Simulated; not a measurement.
# Zr6Bi5Tl, r2SCAN: a self-consistent calculation at fixed positions

Program: an electronic-structure code (development build), plane waves with its own PAW datasets. The cell is a crystal's, with a point defect. It was generated, and needn't be a real material.

## Input

Lengths are in Å, energies in eV and positions fractional. Keys for the starting density, mixing and convergence are left out.

```yaml
crystal:
  lattice:
    - [3.94413, 0.015748, -0.027913]
    - [1.950085, -5.418038, -0.007774]
    - [0.103641, 0.016445, -14.062587]
  atoms:
    - { symbol: Zr, position: [0.085935, 0.82034, 0.889973] }
    - { symbol: Zr, position: [0.893279, 0.145693, 0.405425] }
    - { symbol: Zr, position: [0.911205, 0.171063, 0.116898] }
    - { symbol: Zr, position: [0.044512, 0.865459, 0.600107] }
    - { symbol: Zr, position: [0.405242, 0.224356, 0.756223] }
    - { symbol: Zr, position: [0.637427, 0.791727, 0.250892] }
    - { symbol: Bi, position: [0.661421, 0.631266, 0.747979] }
    - { symbol: Tl, position: [0.310905, 0.355115, 0.242862] }
    - { symbol: Bi, position: [0.65945, 0.70974, 0.445262] }
    - { symbol: Bi, position: [0.340413, 0.26349, 0.947836] }
    - { symbol: Bi, position: [0.338533, 0.262894, 0.554935] }
    - { symbol: Bi, position: [0.613197, 0.737406, 0.044636] }
kpoints:
  mp_grid: { grid: [5, 4, 2], shift: [0.0, 0.5, 0.5] }
magnetization:
  spin_polarized: false
scf:
  occupations: { method: fermi_dirac, width: 0.0214 }
  lower_state_search: "off"
hamiltonian:
  pseudopotentials: { kind: paw }
  xc: r2scan
basis:
  ecutwfc: 500
```

## Result

- Free energy: -98687.1285 eV per cell, -8223.9274 eV per atom (its zero depends on the PAW datasets)
- Energy extrapolated to zero smearing: -98687.1199 eV per cell
- Valence electrons: 160
- k-points at the start of the run: 20
- Spin: not polarised

Electrons near each atom are the smooth valence density's integral over a sphere (radii in Å: Zr 1.40, Bi 1.40, Tl 1.40). The spheres may overlap, only waves up to 11 Å⁻¹ are summed, and the values aren't ionic charges.

| Atom | Electrons |
|---|---|
| Zr 1 | 9.96 |
| Zr 2 | 9.95 |
| Zr 3 | 9.92 |
| Zr 4 | 9.97 |
| Zr 5 | 10.02 |
| Zr 6 | 9.91 |
| Bi 7 | 13.13 |
| Tl 8 | 11.55 |
| Bi 9 | 13.11 |
| Bi 10 | 13.09 |
| Bi 11 | 13.14 |
| Bi 12 | 13.06 |

Long-wave Fourier components of the smooth valence density, as its integral over the cell times exp(-iG·r), in electrons:

| h k l | d, Å | Re | Im |
|---|---|---|---|
| 0 0 1 | 14.062 | -0.32 | 2.54 |
| 0 0 2 | 7.031 | 6.64 | 0.19 |
| 0 1 0 | 5.426 | 3.81 | -0.21 |
| 0 1 -1 | 5.066 | 1.11 | 2.42 |
| 0 1 1 | 5.058 | -4.31 | -1.45 |
| 0 0 3 | 4.687 | -4.41 | -0.08 |
| 0 1 -2 | 4.300 | 13.7 | 1.56 |
| 0 1 2 | 4.291 | 6.22 | -1.20 |
| 1 0 0 | 3.716 | -16.6 | 2.53 |
| 1 1 0 | 3.697 | -20.3 | -0.45 |
| 1 0 1 | 3.606 | 8.29 | -6.38 |
| 1 1 1 | 3.587 | -9.14 | 0.02 |
| 1 0 -1 | 3.580 | -15.2 | -2.30 |
| 1 1 -1 | 3.564 | 7.00 | -2.47 |

This state isn't known to be the ground state.
